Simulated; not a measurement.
# C4La2B4, r2SCAN: a self-consistent calculation at fixed positions

Program: an electronic-structure code (development build), plane waves with its own PAW datasets. The cell is a slab in vacuum. It was generated, and needn't be a real material.

## Input

Lengths are in Å, energies in eV and positions fractional. Keys for the starting density, mixing and convergence are left out.

```yaml
crystal:
  lattice:
    - [3.963878, 0.0, 0.0]
    - [0.182916, 7.922378, 0.0]
    - [0.0, 0.0, 20.16635343]
  atoms:
    - { symbol: C, position: [0.510404, 0.245775, 0.45343785] }
    - { symbol: C, position: [0.850348, 0.754686, 0.51493199] }
    - { symbol: C, position: [0.512964, 0.247439, 0.57850585] }
    - { symbol: C, position: [0.176137, 0.746442, 0.51457818] }
    - { symbol: La, position: [0.993763, 0.001784, 0.42149415] }
    - { symbol: La, position: [0.029018, 0.49797, 0.42498336] }
    - { symbol: B, position: [0.226665, 0.247669, 0.52010612] }
    - { symbol: B, position: [0.510636, 0.742903, 0.46559328] }
    - { symbol: B, position: [0.791854, 0.240157, 0.51603513] }
    - { symbol: B, position: [0.511954, 0.74798, 0.56686316] }
kpoints:
  mp_grid: { grid: [5, 3, 1], shift: [0.0, 0.0, 0.0] }
magnetization:
  spin_polarized: false
scf:
  occupations: { method: fermi_dirac, width: 0.0721 }
  lower_state_search: "off"
hamiltonian:
  pseudopotentials: { kind: paw }
  xc: r2scan
efield:
  axis: 3
  dipole_correction: true
basis:
  ecutwfc: 500
```

## Result

- Free energy: -14153.7482 eV per cell, -1415.3748 eV per atom (its zero depends on the PAW datasets)
- Energy extrapolated to zero smearing: -14153.7011 eV per cell
- Valence electrons: 50
- k-points at the start of the run: 8
- Spin: not polarised

Electrons near each atom are the smooth valence density's integral over a sphere (radii in Å: C 1.06, La 1.40, B 1.15). The spheres may overlap, only waves up to 11 Å⁻¹ are summed, and the values aren't ionic charges.

| Atom | Electrons |
|---|---|
| C 1 | 3.73 |
| C 2 | 4.45 |
| C 3 | 3.52 |
| C 4 | 4.47 |
| La 5 | 8.16 |
| La 6 | 8.17 |
| B 7 | 3.17 |
| B 8 | 3.09 |
| B 9 | 3.21 |
| B 10 | 2.64 |

Long-wave Fourier components of the smooth valence density, as its integral over the cell times exp(-iG·r), in electrons:

| h k l | d, Å | Re | Im |
|---|---|---|---|
| 0 0 1 | 20.166 | -45.5 | -7.06 |
| 0 0 2 | 10.083 | 33.8 | 11.4 |
| 0 1 0 | 7.922 | 0.23 | -0.45 |
| 0 1 1 | 7.374 | -0.09 | -0.05 |
| 0 1 -1 | 7.374 | -0.17 | 0.21 |
| 0 0 3 | 6.722 | -19.4 | -11.9 |
| 0 1 2 | 6.229 | -0.01 | 1.03 |
| 0 1 -2 | 6.229 | -0.17 | 0.76 |
| 0 1 3 | 5.126 | -0.13 | -2.10 |
| 0 1 -3 | 5.126 | 0.75 | -2.14 |
| 0 0 4 | 5.042 | 6.32 | 9.38 |
| 0 1 4 | 4.253 | 0.61 | 2.93 |
| 0 1 -4 | 4.253 | -1.40 | 3.50 |
| 0 0 5 | 4.033 | 2.55 | -5.12 |

This state isn't known to be the ground state.
